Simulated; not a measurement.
# Te2ZnSc6, PBE: a self-consistent calculation at fixed positions

Program: an electronic-structure code (development build), plane waves with its own PAW datasets. The cell is a known structure type with other elements put in, then strained and with its atoms displaced. It was generated, and needn't be a real material.

## Input

Lengths are in Å, energies in eV and positions fractional. Keys for the starting density, mixing and convergence are left out.

```yaml
crystal:
  lattice:
    - [7.848735, -0.050184, -0.08883]
    - [-3.967828, 6.803783, 0.054281]
    - [-0.045003, 0.005771, 3.891183]
  atoms:
    - { symbol: Te, position: [0.333984, 0.675347, 0.985353] }
    - { symbol: Te, position: [0.676224, 0.326267, 0.004327] }
    - { symbol: Zn, position: [0.018016, 0.004807, 0.526812] }
    - { symbol: Sc, position: [0.615901, 0.000615, 0.456292] }
    - { symbol: Sc, position: [0.371668, 0.387215, 0.524748] }
    - { symbol: Sc, position: [0.997668, 0.608562, 0.491966] }
    - { symbol: Sc, position: [0.239846, 0.993256, 0.000649] }
    - { symbol: Sc, position: [0.767873, 0.749255, 0.976589] }
    - { symbol: Sc, position: [0.001877, 0.227433, 0.981309] }
kpoints:
  mp_grid: { grid: [3, 3, 5], shift: [0.5, 0.0, 0.0] }
magnetization:
  spin_polarized: false
scf:
  occupations: { method: fermi_dirac }
  lower_state_search: "off"
hamiltonian:
  pseudopotentials: { kind: paw }
  xc: pbe
basis:
  ecutwfc: 420
```

## Result

- Free energy: -30099.1480 eV per cell, -3344.3498 eV per atom (its zero depends on the PAW datasets)
- Energy extrapolated to zero smearing: -30098.9719 eV per cell
- Valence electrons: 110
- k-points at the start of the run: 23
- Spin: not polarised

Electrons near each atom are the smooth valence density's integral over a sphere (radii in Å: Te 1.40, Zn 1.40, Sc 1.40). The spheres may overlap, only waves up to 11 Å⁻¹ are summed, and the values aren't ionic charges.

| Atom | Electrons |
|---|---|
| Te 1 | 14.22 |
| Te 2 | 14.22 |
| Zn 3 | 11.62 |
| Sc 4 | 9.47 |
| Sc 5 | 9.43 |
| Sc 6 | 9.47 |
| Sc 7 | 9.59 |
| Sc 8 | 9.52 |
| Sc 9 | 9.58 |

Long-wave Fourier components of the smooth valence density, as its integral over the cell times exp(-iG·r), in electrons:

| h k l | d, Å | Re | Im |
|---|---|---|---|
| 1 -1 0 | 6.829 | 1.38 | -0.60 |
| 0 1 0 | 6.778 | 4.07 | 0.01 |
| 1 0 0 | 6.754 | 4.81 | -1.38 |
| 1 -2 0 | 3.938 | 13.2 | 2.97 |
| 2 -1 0 | 3.923 | 17.9 | -7.55 |
| 1 1 0 | 3.894 | 15.2 | 0.89 |
| 0 0 1 | 3.890 | 13.5 | 3.07 |
| 2 -2 0 | 3.414 | 3.42 | 0.43 |
| 1 -1 -1 | 3.412 | -8.29 | -5.70 |
| 1 0 -1 | 3.398 | -9.98 | -0.88 |
| 0 2 0 | 3.389 | -0.45 | -1.85 |
| 0 1 1 | 3.378 | -6.79 | -0.37 |
| 2 0 0 | 3.377 | -1.90 | -0.59 |
| 0 1 -1 | 3.370 | -6.07 | 1.83 |

This state isn't known to be the ground state.
